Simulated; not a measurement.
# Sc6Sb2Fe, LDA with spin-orbit coupling: a self-consistent calculation at fixed positions

Program: an electronic-structure code (development build), plane waves with its own PAW datasets. The cell is strained, with displaced atoms. It was generated, and needn't be a real material.

## Input

Lengths are in Å, energies in eV and positions fractional. Keys for the starting density, mixing and convergence are left out.

```yaml
crystal:
  lattice:
    - [3.844721, 6.559366, -0.023399]
    - [-3.898392, 6.590353, -0.00832]
    - [-0.007825, -0.009503, 3.892968]
  atoms:
    - { symbol: Sc, position: [0.222903, 0.77349, 0.016967] }
    - { symbol: Sc, position: [0.746223, 0.007602, 0.007025] }
    - { symbol: Sc, position: [0.988918, 0.230586, 0.997723] }
    - { symbol: Sb, position: [0.335539, 0.331066, 0.953724] }
    - { symbol: Sb, position: [0.662813, 0.676851, 0.015792] }
    - { symbol: Sc, position: [0.605307, 0.405489, 0.477509] }
    - { symbol: Sc, position: [0.385806, 0.013533, 0.46286] }
    - { symbol: Sc, position: [0.008447, 0.593218, 0.528626] }
    - { symbol: Fe, position: [0.005948, 0.014191, 0.456611] }
kpoints:
  mp_grid: { grid: [3, 3, 5], shift: [0.5, 0.5, 0.0] }
magnetization:
  noncollinear: true
  spin_orbit: true
scf:
  occupations: { method: gaussian, width: 0.0675 }
hamiltonian:
  pseudopotentials: { kind: paw_fr }
  xc: lda
basis:
  ecutwfc: 420
```

## Result

- Free energy: -29635.9091 eV per cell, -3292.8788 eV per atom (its zero depends on the PAW datasets)
- Energy extrapolated to zero smearing: -29635.8907 eV per cell
- Valence electrons: 112
- k-points at the start of the run: 23
- Spin: spinor wavefunctions, with every site's spin moment under 0.01 μB

Electrons near each atom are the smooth valence density's integral over a sphere (radii in Å: Sc 1.40, Sb 1.40, Fe 1.40). The spheres may overlap, only waves up to 11 Å⁻¹ are summed, and the values aren't ionic charges.

| Atom | Electrons |
|---|---|
| Sc 1 | 9.64 |
| Sc 2 | 9.60 |
| Sc 3 | 9.73 |
| Sb 4 | 13.36 |
| Sb 5 | 13.33 |
| Sc 6 | 9.49 |
| Sc 7 | 9.52 |
| Sc 8 | 9.48 |
| Fe 9 | 15.80 |

Long-wave Fourier components of the smooth valence density, as its integral over the cell times exp(-iG·r), in electrons:

| h k l | d, Å | Re | Im |
|---|---|---|---|
| 0 1 0 | 6.696 | 8.37 | -2.41 |
| 1 0 0 | 6.649 | 7.03 | -0.74 |
| 1 1 0 | 6.575 | 6.94 | -1.83 |
| 0 0 1 | 3.893 | 8.76 | -4.09 |
| 1 -1 0 | 3.871 | 17.5 | -2.44 |
| 1 2 0 | 3.828 | 17.8 | -5.88 |
| 2 1 0 | 3.801 | 20.1 | 0.04 |
| 1 0 -1 | 3.368 | -12.3 | 3.00 |
| 0 1 1 | 3.367 | -4.74 | -4.68 |
| 0 1 -1 | 3.364 | -9.68 | 8.35 |
| 1 1 -1 | 3.357 | -4.10 | 7.65 |
| 1 0 1 | 3.351 | -7.68 | 0.83 |
| 0 2 0 | 3.348 | 6.51 | -3.09 |
| 1 1 1 | 3.343 | -14.1 | -3.55 |

This state isn't known to be the ground state.
